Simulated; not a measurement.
# B2Os3Lu, RPBE +U with spin-orbit coupling: a self-consistent calculation at fixed positions

Program: an electronic-structure code (development build), plane waves with its own PAW datasets. The cell matches entry 1510750 of the Crystallography Open Database, at 1.027 times its volume per atom.

## Input

Lengths are in Å, energies in eV and positions fractional. Keys for the starting density, mixing and convergence are left out.

```yaml
crystal:
  lattice:
    - [5.503507, 0.0, 0.0]
    - [-2.751753, 4.766178, 0.0]
    - [0.0, 0.0, 3.091246]
  atoms:
    - { symbol: B, position: [0.3333, 0.6667, 0.0] }
    - { symbol: B, position: [0.6666, 0.3333, 0.0] }
    - { symbol: Os, position: [0.5, 0.0, 0.5] }
    - { symbol: Os, position: [0.5, 0.5, 0.5] }
    - { symbol: Os, position: [0.0, 0.5, 0.5] }
    - { symbol: Lu, position: [0.0, 0.0, 0.0] }
kpoints:
  mp_grid: { grid: [4, 4, 6], shift: [0.0, 0.0, 0.0] }
magnetization:
  noncollinear: true
  spin_orbit: true
scf:
  occupations: { method: fermi_dirac }
hamiltonian:
  pseudopotentials: { kind: paw_fr }
  xc: rpbe
  hubbard:
    projectors: all-electron-ortho-atomic
    sites: [{ species: Lu, l: f, u_eff: 6.57 }]
basis:
  ecutwfc: 420
```

## Result

- Free energy: -49358.5772 eV per cell, -8226.4295 eV per atom (its zero depends on the PAW datasets)
- Energy extrapolated to zero smearing: -49358.5037 eV per cell
- Valence electrons: 79
- k-points at the start of the run: 28
- Spin: spinor wavefunctions, with every site's spin moment under 0.01 μB

Electrons near each atom are the smooth valence density's integral over a sphere (radii in Å: B 1.15, Os 1.40, Lu 1.40). The spheres may overlap, only waves up to 11 Å⁻¹ are summed, and the values aren't ionic charges.

| Atom | Electrons |
|---|---|
| B 1 | 3.26 |
| B 2 | 3.26 |
| Os 3 | 15.15 |
| Os 4 | 15.15 |
| Os 5 | 15.15 |
| Lu 6 | 22.92 |

Eigenvalues of the Hubbard occupation matrices (spin and orbital together):

- Lu 6 4f: 1.00 1.00 1.00 1.00 1.00 1.00 1.00 1.00 1.00 1.00 1.00 1.00 1.00 1.00

Long-wave Fourier components of the smooth valence density, as its integral over the cell times exp(-iG·r), in electrons:

| h k l | d, Å | Re | Im |
|---|---|---|---|
| 0 1 0 | 4.766 | 6.27 | 0.00 |
| 1 0 0 | 4.766 | 6.27 | 0.00 |
| 1 -1 0 | 4.766 | 6.27 | 0.00 |
| 0 0 1 | 3.091 | -7.67 | 0.00 |
| 1 1 0 | 2.752 | 10.2 | 0.00 |
| 1 -2 0 | 2.752 | 10.2 | 0.00 |
| 2 -1 0 | 2.752 | 10.2 | 0.00 |
| 0 1 1 | 2.594 | 22.2 | 0.00 |
| 0 1 -1 | 2.594 | 22.2 | 0.00 |
| 1 0 1 | 2.594 | 22.2 | 0.00 |
| 1 0 -1 | 2.594 | 22.2 | 0.00 |
| 1 -1 1 | 2.594 | 22.2 | 0.00 |
| 1 -1 -1 | 2.594 | 22.2 | 0.00 |
| 0 2 0 | 2.383 | 34.1 | 0.00 |

This state isn't known to be the ground state.
